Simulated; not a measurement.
# Pt4Ge4, a composed functional: a self-consistent calculation at fixed positions

Program: an electronic-structure code (development build), plane waves with its own PAW datasets. The cell matches entry 2107071 of the Crystallography Open Database, at 0.975 times its volume per atom.

## Input

Lengths are in Å, energies in eV and positions fractional. Keys for the starting density, mixing and convergence are left out.

```yaml
crystal:
  lattice:
    - [5.67125389, 0.0, 0.0]
    - [0.0, 3.66613492, 0.0]
    - [0.0, 0.0, 6.03320662]
  atoms:
    - { symbol: Pt, position: [0.9995, 0.25, 0.1908] }
    - { symbol: Pt, position: [0.5005, 0.75, 0.6908] }
    - { symbol: Pt, position: [0.4995, 0.25, 0.3092] }
    - { symbol: Pt, position: [0.0005, 0.75, 0.8092] }
    - { symbol: Ge, position: [0.185, 0.25, 0.59] }
    - { symbol: Ge, position: [0.315, 0.75, 0.09] }
    - { symbol: Ge, position: [0.685, 0.25, 0.91] }
    - { symbol: Ge, position: [0.815, 0.75, 0.41] }
kpoints:
  mp_grid: { grid: [3, 5, 3], shift: [0.0, 0.5, 0.0] }
magnetization:
  spin_polarized: false
scf:
  occupations: { method: fermi_dirac, width: 0.1465 }
  lower_state_search: "off"
hamiltonian:
  pseudopotentials: { kind: paw }
  xc:
    exchange: { pbe: { weight: 1.0, kappa: 0.879, mu: 0.2069 } }
    correlation: lyp
basis:
  ecutwfc: 420
```

## Result

- Free energy: -67125.5325 eV per cell, -8390.6916 eV per atom (its zero depends on the PAW datasets)
- Energy extrapolated to zero smearing: -67125.4506 eV per cell
- Valence electrons: 128
- k-points at the start of the run: 12
- Spin: not polarised

Electrons near each atom are the smooth valence density's integral over a sphere (radii in Å: Pt 1.40, Ge 1.40). The spheres may overlap, only waves up to 11 Å⁻¹ are summed, and the values aren't ionic charges.

| Atom | Electrons |
|---|---|
| Pt 1 | 17.32 |
| Pt 2 | 17.32 |
| Pt 3 | 17.32 |
| Pt 4 | 17.32 |
| Ge 5 | 13.34 |
| Ge 6 | 13.34 |
| Ge 7 | 13.34 |
| Ge 8 | 13.34 |

Long-wave Fourier components of the smooth valence density, as its integral over the cell times exp(-iG·r), in electrons:

| h k l | d, Å | Re | Im |
|---|---|---|---|
| 1 0 1 | 4.132 | 4.76 | 0.00 |
| 1 0 -1 | 4.132 | 4.76 | 0.00 |
| 0 1 1 | 3.133 | -20.9 | 0.00 |
| 0 1 -1 | 3.133 | 20.9 | 0.00 |
| 0 0 2 | 3.017 | -15.7 | 0.00 |
| 2 0 0 | 2.836 | 15.6 | 0.00 |
| 1 1 1 | 2.742 | 28.4 | 0.00 |
| 1 1 -1 | 2.742 | 28.4 | 0.00 |
| 1 -1 1 | 2.742 | -28.4 | 0.00 |
| 1 -1 -1 | 2.742 | -28.4 | 0.00 |
| 1 0 2 | 2.663 | -29.8 | 0.00 |
| 1 0 -2 | 2.663 | 29.8 | 0.00 |
| 2 0 1 | 2.566 | 14.0 | 0.00 |
| 2 0 -1 | 2.566 | -14.0 | 0.00 |

This state isn't known to be the ground state.
